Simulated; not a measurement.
# Mo6S8, LDA: a self-consistent calculation at fixed positions

Program: an electronic-structure code (development build), plane waves with its own PAW datasets. The cell matches entry 1539033 of the Crystallography Open Database, at 0.992 times its volume per atom.

## Input

Lengths are in Å, energies in eV and positions fractional. Keys for the starting density, mixing and convergence are left out.

```yaml
crystal:
  lattice:
    - [4.58827661, 2.6490415, 3.6174272]
    - [-4.58827661, 2.6490415, 3.6174272]
    - [0.0, -5.298083, 3.6174272]
  atoms:
    - { symbol: Mo, position: [0.2129, 0.4055, 0.5504] }
    - { symbol: Mo, position: [0.5504, 0.2129, 0.4055] }
    - { symbol: Mo, position: [0.4055, 0.5504, 0.2129] }
    - { symbol: Mo, position: [0.7871, 0.5945, 0.4496] }
    - { symbol: Mo, position: [0.4496, 0.7871, 0.5945] }
    - { symbol: Mo, position: [0.5945, 0.4496, 0.7871] }
    - { symbol: S, position: [0.21711, 0.21711, 0.21711] }
    - { symbol: S, position: [0.78289, 0.78289, 0.78289] }
    - { symbol: S, position: [0.3869, 0.1318, 0.7368] }
    - { symbol: S, position: [0.7368, 0.3869, 0.1318] }
    - { symbol: S, position: [0.1318, 0.7368, 0.3869] }
    - { symbol: S, position: [0.6131, 0.8682, 0.2632] }
    - { symbol: S, position: [0.2632, 0.6131, 0.8682] }
    - { symbol: S, position: [0.8682, 0.2632, 0.6131] }
kpoints:
  mp_grid: { grid: [3, 3, 3], shift: [0.0, 0.0, 0.0] }
magnetization:
  spin_polarized: false
scf:
  occupations: { method: cold, width: 0.0428 }
  lower_state_search: "off"
hamiltonian:
  pseudopotentials: { kind: paw }
  xc: lda
basis:
  ecutwfc: 420
```

## Result

- Free energy: -36024.2558 eV per cell, -2573.1611 eV per atom (its zero depends on the PAW datasets)
- Energy extrapolated to zero smearing: -36024.2538 eV per cell
- Valence electrons: 132
- k-points at the start of the run: 6
- Spin: not polarised

Electrons near each atom are the smooth valence density's integral over a sphere (radii in Å: Mo 1.40, S 1.32). The spheres may overlap, only waves up to 11 Å⁻¹ are summed, and the values aren't ionic charges.

| Atom | Electrons |
|---|---|
| Mo 1 | 13.01 |
| Mo 2 | 13.01 |
| Mo 3 | 13.01 |
| Mo 4 | 13.01 |
| Mo 5 | 13.01 |
| Mo 6 | 13.01 |
| S 7 | 5.40 |
| S 8 | 5.40 |
| S 9 | 5.54 |
| S 10 | 5.54 |
| S 11 | 5.54 |
| S 12 | 5.54 |
| S 13 | 5.54 |
| S 14 | 5.54 |

Long-wave Fourier components of the smooth valence density, as its integral over the cell times exp(-iG·r), in electrons:

| h k l | d, Å | Re | Im |
|---|---|---|---|
| 0 1 0 | 6.412 | -36.9 | 0.00 |
| 1 0 0 | 6.412 | -36.9 | 0.00 |
| 0 0 1 | 6.412 | -36.9 | 0.00 |
| 1 -1 0 | 4.588 | 6.24 | 0.00 |
| 0 1 -1 | 4.588 | 6.24 | 0.00 |
| 1 0 -1 | 4.588 | 6.24 | 0.00 |
| 0 1 1 | 4.481 | 2.23 | 0.00 |
| 1 0 1 | 4.481 | 2.23 | 0.00 |
| 1 1 0 | 4.481 | 2.23 | 0.00 |
| 1 1 -1 | 3.731 | 7.19 | 0.00 |
| 1 -1 1 | 3.731 | 7.19 | 0.00 |
| 1 -1 -1 | 3.731 | 7.19 | 0.00 |
| 1 1 1 | 3.617 | 21.9 | 0.00 |
| 0 2 0 | 3.206 | -5.83 | 0.00 |

This state isn't known to be the ground state.
